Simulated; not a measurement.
# Ga28Rb4, r2SCAN: a self-consistent calculation at fixed positions

Program: an electronic-structure code (development build), plane waves with its own PAW datasets. The cell is strained, with displaced atoms. It was generated, and needn't be a real material.

## Input

Lengths are in Å, energies in eV and positions fractional. Keys for the starting density, mixing and convergence are left out.

```yaml
crystal:
  lattice:
    - [5.80915, 9.909439, -0.017505]
    - [5.652625, -3.212814, -0.012246]
    - [-1.906321, -3.299266, -9.370159]
  atoms:
    - { symbol: Ga, position: [0.341032, 0.550285, 0.541854] }
    - { symbol: Ga, position: [0.888954, 0.037519, 0.554681] }
    - { symbol: Ga, position: [0.11499, 0.910063, 0.436332] }
    - { symbol: Ga, position: [0.632915, 0.438627, 0.440263] }
    - { symbol: Ga, position: [0.297334, 0.745349, 0.139032] }
    - { symbol: Ga, position: [0.809871, 0.272988, 0.131142] }
    - { symbol: Ga, position: [0.197207, 0.719591, 0.87479] }
    - { symbol: Ga, position: [0.696704, 0.24912, 0.878753] }
    - { symbol: Ga, position: [0.220926, 0.45355, 0.262061] }
    - { symbol: Ga, position: [0.745453, 0.941437, 0.245326] }
    - { symbol: Ga, position: [0.250957, 0.049745, 0.724782] }
    - { symbol: Ga, position: [0.736087, 0.516903, 0.725249] }
    - { symbol: Ga, position: [0.276319, 0.483941, 0.73489] }
    - { symbol: Ga, position: [0.757936, 0.964253, 0.734154] }
    - { symbol: Ga, position: [0.034209, 0.253566, 0.27366] }
    - { symbol: Ga, position: [0.524819, 0.732975, 0.253094] }
    - { symbol: Ga, position: [0.273233, 0.063469, 0.27343] }
    - { symbol: Ga, position: [0.737287, 0.547368, 0.290339] }
    - { symbol: Ga, position: [0.453167, 0.248839, 0.713273] }
    - { symbol: Ga, position: [0.959334, 0.774922, 0.734631] }
    - { symbol: Rb, position: [0.055559, 0.248531, 0.909997] }
    - { symbol: Rb, position: [0.538584, 0.752149, 0.898524] }
    - { symbol: Rb, position: [0.455396, 0.266539, 0.105003] }
    - { symbol: Rb, position: [0.92825, 0.711637, 0.086918] }
    - { symbol: Ga, position: [0.438732, 0.279334, 0.449669] }
    - { symbol: Ga, position: [0.937224, 0.770305, 0.44928] }
    - { symbol: Ga, position: [0.383114, 0.941202, 0.558735] }
    - { symbol: Ga, position: [0.872236, 0.454926, 0.539599] }
    - { symbol: Ga, position: [0.079231, 0.237437, 0.550367] }
    - { symbol: Ga, position: [0.564294, 0.763651, 0.545535] }
    - { symbol: Ga, position: [0.1283, 0.576159, 0.456564] }
    - { symbol: Ga, position: [0.637075, 0.077879, 0.441537] }
kpoints:
  mp_grid: { grid: [2, 3, 2], shift: [0.0, 0.5, 0.5] }
magnetization:
  spin_polarized: false
scf:
  occupations: { method: fermi_dirac, width: 0.0908 }
  lower_state_search: "off"
hamiltonian:
  pseudopotentials: { kind: paw }
  xc: r2scan
basis:
  ecutwfc: 500
```

## Result

- Free energy: -119240.0476 eV per cell, -3726.2515 eV per atom (its zero depends on the PAW datasets)
- Energy extrapolated to zero smearing: -119239.9887 eV per cell
- Valence electrons: 400
- k-points at the start of the run: 6
- Spin: not polarised

Electrons near each atom are the smooth valence density's integral over a sphere (radii in Å: Ga 1.40, Rb 1.40). The spheres may overlap, only waves up to 11 Å⁻¹ are summed, and the values aren't ionic charges.

| Atom | Electrons |
|---|---|
| Ga 1 | 12.38 |
| Ga 2 | 12.34 |
| Ga 3 | 12.36 |
| Ga 4 | 12.45 |
| Ga 5 | 12.11 |
| Ga 6 | 12.08 |
| Ga 7 | 12.04 |
| Ga 8 | 12.09 |
| Ga 9 | 12.12 |
| Ga 10 | 11.96 |
| Ga 11 | 12.00 |
| Ga 12 | 11.95 |
| Ga 13 | 12.16 |
| Ga 14 | 11.96 |
| Ga 15 | 12.09 |
| Ga 16 | 12.06 |
| Ga 17 | 12.03 |
| Ga 18 | 12.23 |
| Ga 19 | 12.18 |
| Ga 20 | 12.09 |
| Rb 21 | 7.49 |
| Rb 22 | 7.51 |
| Rb 23 | 7.48 |
| Rb 24 | 7.49 |
| Ga 25 | 12.30 |
| Ga 26 | 12.54 |
| Ga 27 | 12.21 |
| Ga 28 | 12.16 |
| Ga 29 | 12.26 |
| Ga 30 | 12.14 |
| Ga 31 | 12.55 |
| Ga 32 | 12.12 |

Long-wave Fourier components of the smooth valence density, as the integral over the cell of the density times exp(-iG·r), in electrons:

| h k l | d, Å | Re | Im |
|---|---|---|---|
| 1 0 0 | 10.646 | -0.22 | -2.00 |
| 0 0 1 | 9.376 | -98.2 | -4.00 |
| 1 0 -1 | 8.881 | -4.13 | 3.81 |
| 0 1 0 | 6.501 | -7.41 | 2.07 |
| 1 0 1 | 6.006 | 0.76 | 2.12 |
| 2 0 -1 | 5.623 | -11.6 | 3.09 |
| 1 1 0 | 5.583 | 10.6 | 8.72 |
| 1 -1 0 | 5.514 | -3.19 | -0.33 |
| 0 1 1 | 5.354 | -1.81 | 5.58 |
| 0 1 -1 | 5.332 | -1.31 | -7.21 |
| 2 0 0 | 5.323 | -36.8 | 2.11 |
| 1 1 -1 | 5.265 | 40.1 | -11.1 |
| 1 -1 -1 | 5.227 | -41.7 | 5.46 |
| 1 0 -2 | 5.045 | 10.3 | -2.36 |

This state isn't known to be the ground state.
